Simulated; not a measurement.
# KMg2Li2Si2, r2SCAN: a self-consistent calculation at fixed positions

Program: an electronic-structure code (development build), plane waves with its own PAW datasets. The cell is a known structure type with other elements put in, at an estimated volume. It was generated, and needn't be a real material.

## Input

Lengths are in Å, energies in eV and positions fractional. Keys for the starting density, mixing and convergence are left out.

```yaml
crystal:
  lattice:
    - [4.558507, 0.0, 0.0]
    - [-2.279254, 3.947784, 0.0]
    - [0.0, -2.631853, 8.621614]
  atoms:
    - { symbol: K, position: [0.0, 0.0, 0.0] }
    - { symbol: Mg, position: [0.86435, 0.7287, 0.59305] }
    - { symbol: Mg, position: [0.13565, 0.2713, 0.40695] }
    - { symbol: Li, position: [0.4296, 0.8592, 0.2888] }
    - { symbol: Li, position: [0.5704, 0.1408, 0.7112] }
    - { symbol: Si, position: [0.75706, 0.51412, 0.27118] }
    - { symbol: Si, position: [0.24294, 0.48588, 0.72882] }
kpoints:
  mp_grid: { grid: [5, 5, 2], shift: [0.0, 0.0, 0.0] }
magnetization:
  spin_polarized: false
scf:
  occupations: { method: fermi_dirac }
  lower_state_search: "off"
hamiltonian:
  pseudopotentials: { kind: paw }
  xc: r2scan
basis:
  ecutwfc: 500
```

## Result

- Free energy: -7084.6359 eV per cell, -1012.0908 eV per atom (its zero depends on the PAW datasets)
- Energy extrapolated to zero smearing: -7084.5893 eV per cell
- Valence electrons: 43
- k-points at the start of the run: 18
- Spin: not polarised

Electrons near each atom are the smooth valence density's integral over a sphere (radii in Å: K 1.40, Mg 1.40, Li 1.40, Si 1.40). The spheres may overlap, only waves up to 11 Å⁻¹ are summed, and the values aren't ionic charges.

| Atom | Electrons |
|---|---|
| K 1 | 7.84 |
| Mg 2 | 8.94 |
| Mg 3 | 8.94 |
| Li 4 | 2.76 |
| Li 5 | 2.76 |
| Si 6 | 3.15 |
| Si 7 | 3.15 |

Long-wave Fourier components of the smooth valence density, as its integral over the cell times exp(-iG·r), in electrons:

| h k l | d, Å | Re | Im |
|---|---|---|---|
| 0 0 1 | 8.622 | -9.79 | 0.00 |
| 0 0 2 | 4.311 | 4.47 | 0.00 |
| 0 1 -1 | 3.903 | 12.9 | 0.00 |
| 1 -1 0 | 3.903 | 12.9 | 0.00 |
| 1 0 0 | 3.903 | 12.9 | 0.00 |
| 0 1 0 | 3.776 | 2.81 | 0.00 |
| 1 0 -1 | 3.776 | 2.81 | 0.00 |
| 1 -1 1 | 3.776 | 2.81 | 0.00 |
| 0 1 -2 | 3.369 | -6.62 | 0.00 |
| 1 -1 -1 | 3.369 | -6.62 | 0.00 |
| 1 0 1 | 3.369 | -6.62 | 0.00 |
| 0 1 1 | 3.138 | 1.80 | 0.00 |
| 1 0 -2 | 3.138 | 1.80 | 0.00 |
| 1 -1 2 | 3.138 | 1.80 | 0.00 |

This state isn't known to be the ground state.
